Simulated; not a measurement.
# Cs4Sb4Ni2, PBE: a self-consistent calculation at fixed positions

Program: an electronic-structure code (development build), plane waves with its own PAW datasets. The cell is a known structure type with other elements put in, then strained and with its atoms displaced. It was generated, and needn't be a real material.

## Input

Lengths are in Å, energies in eV and positions fractional. Keys for the starting density, mixing and convergence are left out.

```yaml
crystal:
  lattice:
    - [7.099481, 0.012431, -0.16021]
    - [3.536694, -7.495012, -0.122999]
    - [0.139324, -0.035542, -6.073959]
  atoms:
    - { symbol: Cs, position: [0.405248, 0.194068, 0.709423] }
    - { symbol: Cs, position: [0.586794, 0.82307, 0.289873] }
    - { symbol: Cs, position: [0.772003, 0.401986, 0.776364] }
    - { symbol: Cs, position: [0.162118, 0.588998, 0.20642] }
    - { symbol: Sb, position: [0.308072, 0.824819, 0.777253] }
    - { symbol: Sb, position: [0.712515, 0.187009, 0.245564] }
    - { symbol: Sb, position: [0.053185, 0.183354, 0.21564] }
    - { symbol: Sb, position: [0.905078, 0.838241, 0.782476] }
    - { symbol: Ni, position: [0.020519, 0.995781, 0.985572] }
    - { symbol: Ni, position: [0.992927, 0.016917, 0.499213] }
kpoints:
  mp_grid: { grid: [3, 3, 3], shift: [0.0, 0.0, 0.0] }
magnetization:
  spin_polarized: false
scf:
  occupations: { method: fermi_dirac }
  lower_state_search: "off"
hamiltonian:
  pseudopotentials: { kind: paw }
  xc: pbe
basis:
  ecutwfc: 420
```

## Result

- Free energy: -60300.2878 eV per cell, -6030.0288 eV per atom (its zero depends on the PAW datasets)
- Energy extrapolated to zero smearing: -60300.2682 eV per cell
- Valence electrons: 132
- k-points at the start of the run: 14
- Spin: not polarised

Electrons near each atom are the smooth valence density's integral over a sphere (radii in Å: Cs 1.40, Sb 1.40, Ni 1.38). The spheres may overlap, only waves up to 11 Å⁻¹ are summed, and the values aren't ionic charges.

| Atom | Electrons |
|---|---|
| Cs 1 | 6.72 |
| Cs 2 | 6.73 |
| Cs 3 | 6.73 |
| Cs 4 | 6.73 |
| Sb 5 | 13.32 |
| Sb 6 | 13.47 |
| Sb 7 | 13.67 |
| Sb 8 | 13.39 |
| Ni 9 | 18.42 |
| Ni 10 | 17.87 |

Long-wave Fourier components of the smooth valence density, as its integral over the cell times exp(-iG·r), in electrons:

| h k l | d, Å | Re | Im |
|---|---|---|---|
| 0 1 0 | 7.501 | 52.0 | -3.27 |
| 1 0 0 | 6.423 | 42.3 | 2.81 |
| 1 1 0 | 6.403 | 45.6 | -3.64 |
| 0 0 1 | 6.069 | 7.47 | 1.46 |
| 0 1 1 | 4.745 | -26.0 | 6.70 |
| 0 1 -1 | 4.691 | 26.4 | 0.67 |
| 1 1 1 | 4.510 | 1.04 | -0.68 |
| 1 0 1 | 4.493 | 14.4 | -7.19 |
| 1 0 -1 | 4.333 | -1.62 | -0.91 |
| 1 1 -1 | 4.307 | 7.11 | -2.18 |
| 1 -1 0 | 4.095 | 20.1 | 2.87 |
| 1 2 0 | 4.080 | 26.2 | -8.46 |
| 0 2 0 | 3.750 | 1.58 | 1.05 |
| 2 1 0 | 3.547 | 18.1 | 0.94 |

This state isn't known to be the ground state.
